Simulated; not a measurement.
# ZnF6Sn, PBEsol with spin-orbit coupling: a self-consistent calculation at fixed positions

Program: an electronic-structure code (development build), plane waves with its own PAW datasets. The cell is strained, with displaced atoms. It was generated, and needn't be a real material.

## Input

Lengths are in Å, energies in eV and positions fractional. Keys for the starting density, mixing and convergence are left out.

```yaml
crystal:
  lattice:
    - [5.293268, -0.001469, 0.007558]
    - [-2.647906, 4.589255, -0.003301]
    - [-2.640392, 1.530728, 4.661616]
  atoms:
    - { symbol: Zn, position: [0.498234, 0.500095, 0.49306] }
    - { symbol: F, position: [0.417783, 0.98227, 0.24327] }
    - { symbol: F, position: [0.013827, 0.184538, 0.249902] }
    - { symbol: F, position: [0.80399, 0.573637, 0.251531] }
    - { symbol: F, position: [0.574748, 0.014894, 0.75124] }
    - { symbol: F, position: [0.991154, 0.816705, 0.749784] }
    - { symbol: F, position: [0.194785, 0.419413, 0.752281] }
    - { symbol: Sn, position: [0.001336, 0.999011, 0.001416] }
kpoints:
  mp_grid: { grid: [4, 4, 4], shift: [0.0, 0.0, 0.0] }
magnetization:
  noncollinear: true
  spin_orbit: true
scf:
  occupations: { method: fermi_dirac, width: 0.0102 }
hamiltonian:
  pseudopotentials: { kind: paw_fr }
  xc: pbesol
basis:
  ecutwfc: 420
```

## Result

- Free energy: -14035.6188 eV per cell, -1754.4523 eV per atom (its zero depends on the PAW datasets)
- Energy extrapolated to zero smearing: -14035.6188 eV per cell
- Valence electrons: 68
- k-points at the start of the run: 36
- Spin: spinor wavefunctions, with every site's spin moment under 0.01 μB

Electrons near each atom are the smooth valence density's integral over a sphere (radii in Å: Zn 1.40, F 0.96, Sn 1.40). The spheres may overlap, only waves up to 11 Å⁻¹ are summed, and the values aren't ionic charges.

| Atom | Electrons |
|---|---|
| Zn 1 | 10.45 |
| F 2 | 6.66 |
| F 3 | 6.66 |
| F 4 | 6.65 |
| F 5 | 6.65 |
| F 6 | 6.65 |
| F 7 | 6.66 |
| Sn 8 | 12.68 |

Long-wave Fourier components of the smooth valence density, as the integral over the cell of the density times exp(-iG·r), in electrons:

| h k l | d, Å | Re | Im |
|---|---|---|---|
| 0 0 1 | 4.665 | 1.03 | -0.50 |
| 0 1 0 | 4.360 | 7.02 | -0.09 |
| 1 0 0 | 4.360 | 6.25 | -0.63 |
| 1 -1 -1 | 4.355 | 6.39 | 0.31 |
| 1 -1 0 | 3.840 | 14.7 | -0.29 |
| 0 1 1 | 3.837 | 14.6 | 0.50 |
| 1 0 -1 | 3.830 | 13.5 | -0.46 |
| 1 0 1 | 2.785 | 19.4 | 0.03 |
| 0 1 -1 | 2.782 | 19.4 | -0.45 |
| 1 -1 -2 | 2.779 | 19.0 | -0.72 |
| 1 -2 -1 | 2.649 | 1.48 | -0.07 |
| 1 1 0 | 2.648 | 2.59 | -0.46 |
| 2 -1 -1 | 2.647 | 0.78 | -0.19 |
| 1 -1 1 | 2.392 | -5.63 | -0.50 |

This state isn't known to be the ground state.
